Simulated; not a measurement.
# PrF6RhRb2, a composed functional: a self-consistent calculation at fixed positions

Program: an electronic-structure code (development build), plane waves with its own PAW datasets. The cell is a known structure type with other elements put in, at an estimated volume. It was generated, and needn't be a real material.

## Input

Lengths are in Å, energies in eV and positions fractional. Keys for the starting density, mixing and convergence are left out.

```yaml
crystal:
  lattice:
    - [0.0, 4.369352, 4.369352]
    - [4.369352, 0.0, 4.369352]
    - [4.369352, 4.369352, 0.0]
  atoms:
    - { symbol: Pr, position: [0.5, 0.5, 0.5] }
    - { symbol: F, position: [0.776, 0.224, 0.224] }
    - { symbol: F, position: [0.224, 0.776, 0.224] }
    - { symbol: F, position: [0.224, 0.776, 0.776] }
    - { symbol: F, position: [0.776, 0.224, 0.776] }
    - { symbol: F, position: [0.224, 0.224, 0.776] }
    - { symbol: F, position: [0.776, 0.776, 0.224] }
    - { symbol: Rh, position: [0.0, 0.0, 0.0] }
    - { symbol: Rb, position: [0.25, 0.25, 0.25] }
    - { symbol: Rb, position: [0.75, 0.75, 0.75] }
kpoints:
  mp_grid: { grid: [4, 4, 4], shift: [0.0, 0.0, 0.0] }
magnetization:
  spin_polarized: false
scf:
  occupations: { method: fermi_dirac, width: 0.0953 }
  lower_state_search: "off"
hamiltonian:
  pseudopotentials: { kind: paw }
  xc: { exchange: { rpbe: 0.19, b88: 0.81 }, correlation: pbe }
basis:
  ecutwfc: 420
```

## Result

- Free energy: -24797.6134 eV per cell, -2479.7613 eV per atom (its zero depends on the PAW datasets)
- Energy extrapolated to zero smearing: -24797.2964 eV per cell
- Valence electrons: 90
- k-points at the start of the run: 8
- Spin: not polarised

Electrons near each atom are the smooth valence density's integral over a sphere (radii in Å: Pr 1.40, F 0.96, Rh 1.40, Rb 1.40). The spheres may overlap, only waves up to 11 Å⁻¹ are summed, and the values aren't ionic charges.

| Atom | Electrons |
|---|---|
| Pr 1 | 10.56 |
| F 2 | 6.76 |
| F 3 | 6.76 |
| F 4 | 6.76 |
| F 5 | 6.76 |
| F 6 | 6.76 |
| F 7 | 6.76 |
| Rh 8 | 17.11 |
| Rb 9 | 7.47 |
| Rb 10 | 7.47 |

Long-wave Fourier components of the smooth valence density, as its integral over the cell times exp(-iG·r), in electrons:

| h k l | d, Å | Re | Im |
|---|---|---|---|
| 0 0 1 | 5.045 | 11.3 | 0.00 |
| 0 1 0 | 5.045 | 11.3 | 0.00 |
| 1 0 0 | 5.045 | 11.3 | 0.00 |
| 1 1 1 | 5.045 | 11.3 | 0.00 |
| 0 1 1 | 4.369 | 23.3 | 0.00 |
| 1 0 1 | 4.369 | 23.3 | 0.00 |
| 1 1 0 | 4.369 | 23.3 | 0.00 |
| 0 1 -1 | 3.090 | 15.6 | 0.00 |
| 1 0 -1 | 3.090 | 15.6 | 0.00 |
| 1 1 2 | 3.090 | 15.6 | 0.00 |
| 1 2 1 | 3.090 | 15.6 | 0.00 |
| 1 -1 0 | 3.090 | 15.6 | 0.00 |
| 2 1 1 | 3.090 | 15.6 | 0.00 |
| 0 1 2 | 2.635 | 3.27 | 0.00 |

This state isn't known to be the ground state.
